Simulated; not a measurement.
# Co2N6Ti8, r2SCAN: a self-consistent calculation at fixed positions

Program: an electronic-structure code (development build), plane waves with its own PAW datasets. The cell is a known structure type with other elements put in, at an estimated volume. It was generated, and needn't be a real material.

## Input

Lengths are in Å, energies in eV and positions fractional. Keys for the starting density, mixing and convergence are left out.

```yaml
crystal:
  lattice:
    - [1.46858309, 2.54365748, 0.0]
    - [-1.46858309, 2.54365748, 0.0]
    - [0.0, 0.0, 22.97489735]
  atoms:
    - { symbol: Co, position: [0.3333, 0.3334, 0.25] }
    - { symbol: Co, position: [0.6666, 0.6667, 0.75] }
    - { symbol: "N", position: [0.0, 0.0, 0.0] }
    - { symbol: "N", position: [0.0, 0.0, 0.5] }
    - { symbol: Ti, position: [0.0, 0.0, 0.1547] }
    - { symbol: Ti, position: [0.0, 0.0, 0.6547] }
    - { symbol: Ti, position: [0.0, 0.0, 0.3453] }
    - { symbol: Ti, position: [0.0, 0.0, 0.8453] }
    - { symbol: Ti, position: [0.3333, 0.3334, 0.0542] }
    - { symbol: Ti, position: [0.6666, 0.6667, 0.5542] }
    - { symbol: Ti, position: [0.3333, 0.3334, 0.4458] }
    - { symbol: Ti, position: [0.6667, 0.6667, 0.9458] }
    - { symbol: "N", position: [0.6667, 0.6666, 0.10496] }
    - { symbol: "N", position: [0.3334, 0.3333, 0.60496] }
    - { symbol: "N", position: [0.6667, 0.6666, 0.39504] }
    - { symbol: "N", position: [0.3333, 0.3333, 0.89504] }
kpoints:
  mp_grid: { grid: [7, 7, 1], shift: [0.0, 0.0, 0.5] }
magnetization:
  spin_polarized: false
scf:
  occupations: { method: fermi_dirac, width: 0.0139 }
  lower_state_search: "off"
hamiltonian:
  pseudopotentials: { kind: paw }
  xc: r2scan
basis:
  ecutwfc: 500
```

## Result

- Free energy: -32629.0790 eV per cell, -2039.3174 eV per atom (its zero depends on the PAW datasets)
- Energy extrapolated to zero smearing: -32629.0698 eV per cell
- Valence electrons: 160
- k-points at the start of the run: 25
- Spin: not polarised

Electrons near each atom are the smooth valence density's integral over a sphere (radii in Å: Co 1.39, N 1.02, Ti 1.40). The spheres may overlap, only waves up to 11 Å⁻¹ are summed, and the values aren't ionic charges.

| Atom | Electrons |
|---|---|
| Co 1 | 16.37 |
| Co 2 | 16.37 |
| N 3 | 5.12 |
| N 4 | 5.12 |
| Ti 5 | 11.43 |
| Ti 6 | 11.43 |
| Ti 7 | 11.43 |
| Ti 8 | 11.43 |
| Ti 9 | 11.85 |
| Ti 10 | 11.85 |
| Ti 11 | 11.85 |
| Ti 12 | 11.85 |
| N 13 | 5.20 |
| N 14 | 5.20 |
| N 15 | 5.20 |
| N 16 | 5.20 |

Long-wave Fourier components of the smooth valence density, as its integral over the cell times exp(-iG·r), in electrons:

| h k l | d, Å | Re | Im |
|---|---|---|---|
| 0 0 2 | 11.487 | 0.25 | 0.00 |
| 0 0 4 | 5.744 | 2.83 | 0.00 |
| 0 0 6 | 3.829 | -15.6 | 0.00 |
| 0 0 8 | 2.872 | 14.7 | 0.00 |
| 0 1 0 | 2.544 | 0.99 | 0.01 |
| 1 0 0 | 2.544 | 0.99 | 0.00 |
| 1 1 0 | 2.544 | 1.00 | 0.00 |
| 0 1 1 | 2.528 | -20.8 | 0.01 |
| 0 1 -1 | 2.528 | 20.8 | -0.01 |
| 1 0 1 | 2.528 | -20.8 | -0.01 |
| 1 0 -1 | 2.528 | 20.8 | 0.01 |
| 1 1 1 | 2.528 | 20.8 | 0.00 |
| 1 1 -1 | 2.528 | -20.8 | 0.00 |
| 0 1 2 | 2.483 | -2.83 | 0.00 |

This state isn't known to be the ground state.
